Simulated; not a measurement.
# Ce2Au4In2, r2SCAN: a self-consistent calculation at fixed positions

Program: an electronic-structure code (development build), plane waves with its own PAW datasets. The cell matches entry 1510379 of the Crystallography Open Database, at 1.049 times its volume per atom.

## Input

Lengths are in Å, energies in eV and positions fractional. Keys for the starting density, mixing and convergence are left out.

```yaml
crystal:
  lattice:
    - [0.0, 3.60171104, 3.60171104]
    - [7.20342209, 0.0, 7.20342209]
    - [3.60171104, 3.60171104, 0.0]
  atoms:
    - { symbol: Ce, position: [0.0, 0.0, 0.0], spin: 1.0 }
    - { symbol: Ce, position: [0.0, 0.5, 0.0], spin: 1.0 }
    - { symbol: Au, position: [0.25, 0.125, 0.25] }
    - { symbol: Au, position: [0.25, 0.625, 0.25] }
    - { symbol: Au, position: [0.75, 0.375, 0.75] }
    - { symbol: Au, position: [0.75, 0.875, 0.75] }
    - { symbol: In, position: [0.5, 0.25, 0.5] }
    - { symbol: In, position: [0.5, 0.75, 0.5] }
kpoints:
  mp_grid: { grid: [4, 2, 4], shift: [0.0, 0.5, 0.0] }
magnetization:
  spin_polarized: true
scf:
  occupations: { method: fermi_dirac }
hamiltonian:
  pseudopotentials: { kind: paw }
  xc: r2scan
basis:
  ecutwfc: 500
```

## Result

- Free energy: -77062.9404 eV per cell, -9632.8676 eV per atom (its zero depends on the PAW datasets)
- Energy extrapolated to zero smearing: -77062.8508 eV per cell
- Valence electrons: 126
- k-points at the start of the run: 5
- Spin: collinear
- Total spin moment of the cell: about 1.9 μB

Electrons near each atom are the smooth valence density's integral over a sphere (radii in Å: Ce 1.40, Au 1.40, In 1.40). The spheres may overlap, only waves up to 11 Å⁻¹ are summed, and the values aren't ionic charges. The spin moments are the program's own, from other spheres that don't overlap.

| Atom | Electrons | Spin moment, μB |
|---|---|---|
| Ce 1 | 9.30 | 0.92 |
| Ce 2 | 9.30 | 0.92 |
| Au 3 | 17.87 | -0.01 |
| Au 4 | 17.87 | -0.01 |
| Au 5 | 17.87 | -0.01 |
| Au 6 | 17.87 | -0.01 |
| In 7 | 11.39 | 0.00 |
| In 8 | 11.39 | 0.00 |

Long-wave Fourier components of the smooth valence density, as its integral over the cell times exp(-iG·r), in electrons:

| h k l | d, Å | Re | Im |
|---|---|---|---|
| 0 2 0 | 4.159 | -5.12 | 0.00 |
| 0 0 1 | 4.159 | -5.12 | 0.00 |
| 1 0 0 | 4.159 | -5.12 | 0.00 |
| 1 2 1 | 4.159 | -5.12 | 0.00 |
| 1 0 1 | 3.602 | -24.8 | 0.00 |
| 0 2 1 | 3.602 | -24.8 | 0.00 |
| 1 2 0 | 3.602 | -24.8 | 0.00 |
| 0 2 -1 | 2.547 | 59.1 | 0.00 |
| 1 -2 0 | 2.547 | 59.1 | 0.00 |
| 1 4 1 | 2.547 | 59.1 | 0.00 |
| 1 2 2 | 2.547 | 59.1 | 0.00 |
| 1 0 -1 | 2.547 | 59.1 | 0.00 |
| 2 2 1 | 2.547 | 59.1 | 0.00 |
| 1 -2 1 | 2.172 | -6.37 | 0.00 |

This state isn't known to be the ground state. An open f shell has many self-consistent states, and a run often ends in a higher one.
